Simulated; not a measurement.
# Si2Pd2Sr, r2SCAN with spin-orbit coupling: a self-consistent calculation at fixed positions

Program: an electronic-structure code (development build), plane waves with its own PAW datasets. The cell is a known structure type with other elements put in, at an estimated volume. It was generated, and needn't be a real material.

## Input

Lengths are in Å, energies in eV and positions fractional. Keys for the starting density, mixing and convergence are left out.

```yaml
crystal:
  lattice:
    - [0.0, 4.282614, 0.0]
    - [4.282614, 0.0, 0.0]
    - [2.141307, 2.141307, -5.123493]
  atoms:
    - { symbol: Si, position: [0.389, 0.389, 0.222] }
    - { symbol: Si, position: [0.611, 0.611, 0.778] }
    - { symbol: Pd, position: [0.75, 0.25, 0.5] }
    - { symbol: Pd, position: [0.25, 0.75, 0.5] }
    - { symbol: Sr, position: [0.0, 0.0, 0.0] }
kpoints:
  mp_grid: { grid: [5, 5, 4], shift: [0.0, 0.0, 0.0] }
magnetization:
  noncollinear: true
  spin_orbit: true
scf:
  occupations: { method: fermi_dirac, width: 0.1342 }
hamiltonian:
  pseudopotentials: { kind: paw_fr }
  xc: r2scan
basis:
  ecutwfc: 500
```

## Result

- Free energy: -18789.0768 eV per cell, -3757.8154 eV per atom (its zero depends on the PAW datasets)
- Energy extrapolated to zero smearing: -18788.9906 eV per cell
- Valence electrons: 54
- k-points at the start of the run: 33
- Spin: spinor wavefunctions, with every site's spin moment under 0.01 μB

Electrons near each atom are the smooth valence density's integral over a sphere (radii in Å: Si 1.40, Pd 1.40, Sr 1.40). The spheres may overlap, only waves up to 11 Å⁻¹ are summed, and the values aren't ionic charges.

| Atom | Electrons |
|---|---|
| Si 1 | 3.50 |
| Si 2 | 3.50 |
| Pd 3 | 17.36 |
| Pd 4 | 17.36 |
| Sr 5 | 8.11 |

Long-wave Fourier components of the smooth valence density, as its integral over the cell times exp(-iG·r), in electrons:

| h k l | d, Å | Re | Im |
|---|---|---|---|
| 0 0 1 | 5.123 | -22.5 | 0.00 |
| 0 1 0 | 3.951 | 3.13 | 0.00 |
| 0 1 1 | 3.951 | 3.13 | 0.00 |
| 1 0 0 | 3.951 | 3.13 | 0.00 |
| 1 0 1 | 3.951 | 3.13 | 0.00 |
| 1 1 1 | 3.028 | -16.7 | 0.00 |
| 1 -1 0 | 3.028 | -16.7 | 0.00 |
| 0 1 2 | 2.670 | 4.60 | 0.00 |
| 0 1 -1 | 2.670 | 4.60 | 0.00 |
| 1 0 2 | 2.670 | 4.60 | 0.00 |
| 1 0 -1 | 2.670 | 4.60 | 0.00 |
| 1 1 0 | 2.607 | 24.6 | 0.00 |
| 1 1 2 | 2.607 | 24.6 | 0.00 |
| 1 -1 1 | 2.607 | 24.6 | 0.00 |

This state isn't known to be the ground state.
